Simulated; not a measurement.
# Nd2ZnH3, r2SCAN: a self-consistent calculation at fixed positions

Program: an electronic-structure code (development build), plane waves with its own PAW datasets. The cell is a crystal's, with a point defect. It was generated, and needn't be a real material.

## Input

Lengths are in Å, energies in eV and positions fractional. Keys for the starting density, mixing and convergence are left out.

```yaml
crystal:
  lattice:
    - [-2.975769, -0.084725, 2.999279]
    - [2.884241, 0.07578, 2.907752]
    - [0.160505, 5.582725, -0.008945]
  atoms:
    - { symbol: Nd, position: [0.011564, 0.982818, 0.00562] }
    - { symbol: Nd, position: [0.482308, 0.51242, 0.499088] }
    - { symbol: Zn, position: [0.022167, 0.525797, 0.217585] }
    - { symbol: H, position: [0.494572, 0.023576, 0.720772] }
    - { symbol: H, position: [0.99656, 0.517054, 0.743725] }
    - { symbol: H, position: [0.530664, 0.060275, 0.230706] }
kpoints:
  mp_grid: { grid: [4, 5, 3], shift: [0.0, 0.5, 0.0] }
magnetization:
  spin_polarized: false
scf:
  occupations: { method: fermi_dirac, width: 0.0361 }
  lower_state_search: standard
hamiltonian:
  pseudopotentials: { kind: paw }
  xc: r2scan
basis:
  ecutwfc: 500
```

## Result

- Free energy: -18057.0474 eV per cell, -3009.5079 eV per atom (its zero depends on the PAW datasets)
- Energy extrapolated to zero smearing: -18056.9689 eV per cell
- Valence electrons: 43
- k-points at the start of the run: 31
- Spin: not polarised

Electrons near each atom are the smooth valence density's integral over a sphere (radii in Å: Nd 1.40, Zn 1.40, H 0.66). The spheres may overlap, only waves up to 11 Å⁻¹ are summed, and the values aren't ionic charges.

| Atom | Electrons |
|---|---|
| Nd 1 | 11.79 |
| Nd 2 | 11.55 |
| Zn 3 | 12.15 |
| H 4 | 0.66 |
| H 5 | 0.63 |
| H 6 | 0.63 |

Long-wave Fourier components of the smooth valence density, as its integral over the cell times exp(-iG·r), in electrons:

| h k l | d, Å | Re | Im |
|---|---|---|---|
| 0 0 1 | 5.576 | 2.07 | -10.1 |
| 1 0 0 | 4.222 | 9.05 | -2.93 |
| 0 1 0 | 4.093 | -8.94 | 2.92 |
| 1 0 -1 | 3.436 | 18.1 | 8.31 |
| 0 1 1 | 3.361 | 14.1 | 8.24 |
| 1 0 1 | 3.300 | 15.2 | -8.05 |
| 0 1 -1 | 3.241 | 11.1 | -7.14 |
| 1 1 0 | 2.952 | 2.70 | 3.57 |
| 1 -1 0 | 2.925 | 1.92 | -0.54 |
| 0 0 2 | 2.788 | 2.40 | -4.10 |
| 1 -1 -1 | 2.652 | -1.39 | -8.77 |
| 1 1 -1 | 2.611 | -3.95 | -5.66 |
| 1 1 1 | 2.607 | 1.11 | 6.69 |
| 1 -1 1 | 2.533 | -1.58 | 4.58 |

This state isn't known to be the ground state.
